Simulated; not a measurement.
# TaF3, a composed functional: a self-consistent calculation at fixed positions

Program: an electronic-structure code (development build), plane waves with its own PAW datasets. The cell matches entry 2311073 of the Crystallography Open Database, at 1.013 times its volume per atom.

## Input

Lengths are in Å, energies in eV and positions fractional. Keys for the starting density, mixing and convergence are left out.

```yaml
crystal:
  lattice:
    - [3.918374, 0.0, 0.0]
    - [0.0, 3.918374, 0.0]
    - [0.0, 0.0, 3.918374]
  atoms:
    - { symbol: Ta, position: [0.0, 0.0, 0.0] }
    - { symbol: F, position: [0.5, 0.0, 0.0] }
    - { symbol: F, position: [0.0, 0.5, 0.0] }
    - { symbol: F, position: [0.0, 0.0, 0.5] }
kpoints:
  mp_grid: { grid: [3, 3, 3], shift: [0, 0, 0] }
magnetization:
  spin_polarized: false
scf:
  occupations: { method: cold, width: 0.1493 }
hamiltonian:
  pseudopotentials: { kind: paw }
  xc: { exchange: pbesol, correlation: pbesol, exx: { coeff: 0.188 } }
basis:
  ecutwfc: 420
```

## Result

The hybrid ran on the mesh above. Its free energy and density were then corrected to a 5×5×5 mesh, by adding the change that a PBEsol run showed between the two meshes.

- Free energy: -12238.0825 eV per cell, -3059.5206 eV per atom (its zero depends on the PAW datasets)
- Valence electrons: 34
- k-points at the start of the run: 4
- Spin: not polarised

Electrons near each atom are the smooth valence density's integral over a sphere (radii in Å: Ta 1.40, F 0.96). The spheres may overlap, only waves up to 11 Å⁻¹ are summed, and the values aren't ionic charges.

| Atom | Electrons |
|---|---|
| Ta 1 | 12.13 |
| F 2 | 6.85 |
| F 3 | 6.85 |
| F 4 | 6.85 |

Long-wave Fourier components of the smooth valence density, as its integral over the cell times exp(-iG·r), in electrons:

| h k l | d, Å | Re | Im |
|---|---|---|---|
| 0 0 1 | 3.918 | 14.4 | 0.00 |
| 0 1 0 | 3.918 | 14.4 | 0.00 |
| 1 0 0 | 3.918 | 14.4 | 0.00 |
| 0 1 1 | 2.771 | 0.77 | 0.00 |
| 0 1 -1 | 2.771 | 0.77 | 0.00 |
| 1 0 1 | 2.771 | 0.77 | 0.00 |
| 1 0 -1 | 2.771 | 0.77 | 0.00 |
| 1 1 0 | 2.771 | 0.77 | 0.00 |
| 1 -1 0 | 2.771 | 0.77 | 0.00 |
| 1 1 1 | 2.262 | -9.01 | 0.00 |
| 1 1 -1 | 2.262 | -9.01 | 0.00 |
| 1 -1 1 | 2.262 | -9.01 | 0.00 |
| 1 -1 -1 | 2.262 | -9.01 | 0.00 |
| 0 0 2 | 1.959 | 15.1 | 0.00 |

This state isn't known to be the ground state.
